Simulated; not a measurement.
# Sn3O4F3As, PBE: a self-consistent calculation at fixed positions

Program: an electronic-structure code (development build), plane waves with its own PAW datasets. The cell is a known structure type with other elements put in, then strained and with its atoms displaced. It was generated, and needn't be a real material.

## Input

Lengths are in Å, energies in eV and positions fractional. Keys for the starting density, mixing and convergence are left out.

```yaml
crystal:
  lattice:
    - [5.851066, 3.454999, 1.771501]
    - [-5.832787, 3.645722, 1.284071]
    - [0.174311, -7.062076, 1.443059]
  atoms:
    - { symbol: Sn, position: [0.629082, 0.635386, 0.286328] }
    - { symbol: Sn, position: [0.271244, 0.640068, 0.628712] }
    - { symbol: Sn, position: [0.622513, 0.248162, 0.625543] }
    - { symbol: O, position: [0.188984, 0.181642, 0.976095] }
    - { symbol: O, position: [0.965027, 0.171705, 0.187707] }
    - { symbol: O, position: [0.172978, 0.966406, 0.190954] }
    - { symbol: F, position: [0.339141, 0.456914, 0.821752] }
    - { symbol: F, position: [0.816225, 0.363658, 0.495874] }
    - { symbol: F, position: [0.508324, 0.826734, 0.345997] }
    - { symbol: O, position: [0.656914, 0.63502, 0.624902] }
    - { symbol: As, position: [0.016421, 0.028952, 0.010603] }
kpoints:
  mp_grid: { grid: [4, 5, 5], shift: [0.0, 0.5, 0.0] }
magnetization:
  spin_polarized: false
scf:
  occupations: { method: fermi_dirac, width: 0.0152 }
  lower_state_search: "off"
hamiltonian:
  pseudopotentials: { kind: paw }
  xc: pbe
basis:
  ecutwfc: 420
```

## Result

- Free energy: -27619.0747 eV per cell, -2510.8250 eV per atom (its zero depends on the PAW datasets)
- Energy extrapolated to zero smearing: -27619.0747 eV per cell
- Valence electrons: 102
- k-points at the start of the run: 51
- Spin: not polarised

Electrons near each atom are the smooth valence density's integral over a sphere (radii in Å: Sn 1.40, O 0.95, F 0.96, As 1.40). The spheres may overlap, only waves up to 11 Å⁻¹ are summed, and the values aren't ionic charges.

| Atom | Electrons |
|---|---|
| Sn 1 | 12.62 |
| Sn 2 | 12.08 |
| Sn 3 | 12.21 |
| O 4 | 6.17 |
| O 5 | 6.18 |
| O 6 | 5.82 |
| F 7 | 6.67 |
| F 8 | 6.71 |
| F 9 | 6.86 |
| O 10 | 5.78 |
| As 11 | 18.93 |

Long-wave Fourier components of the smooth valence density, as its integral over the cell times exp(-iG·r), in electrons:

| h k l | d, Å | Re | Im |
|---|---|---|---|
| 0 1 -1 | 6.135 | 16.6 | 5.80 |
| 1 0 -1 | 5.958 | 18.2 | -12.1 |
| 1 -1 0 | 5.824 | 18.6 | 8.96 |
| 1 0 0 | 4.229 | -4.31 | 0.07 |
| 0 0 1 | 4.104 | -6.24 | -0.99 |
| 0 1 0 | 4.020 | -2.30 | -2.00 |
| 1 1 -2 | 3.536 | -1.44 | 21.0 |
| 1 -1 1 | 3.507 | 29.7 | -9.43 |
| 1 1 -1 | 3.457 | 29.9 | -7.89 |
| 1 -2 1 | 3.452 | -0.95 | 22.6 |
| 2 -1 -1 | 3.357 | 0.65 | -23.8 |
| 1 -1 -1 | 3.221 | 25.9 | 11.6 |
| 0 2 -2 | 3.067 | 20.4 | -3.29 |
| 2 0 -1 | 3.032 | 20.1 | 16.9 |

This state isn't known to be the ground state.
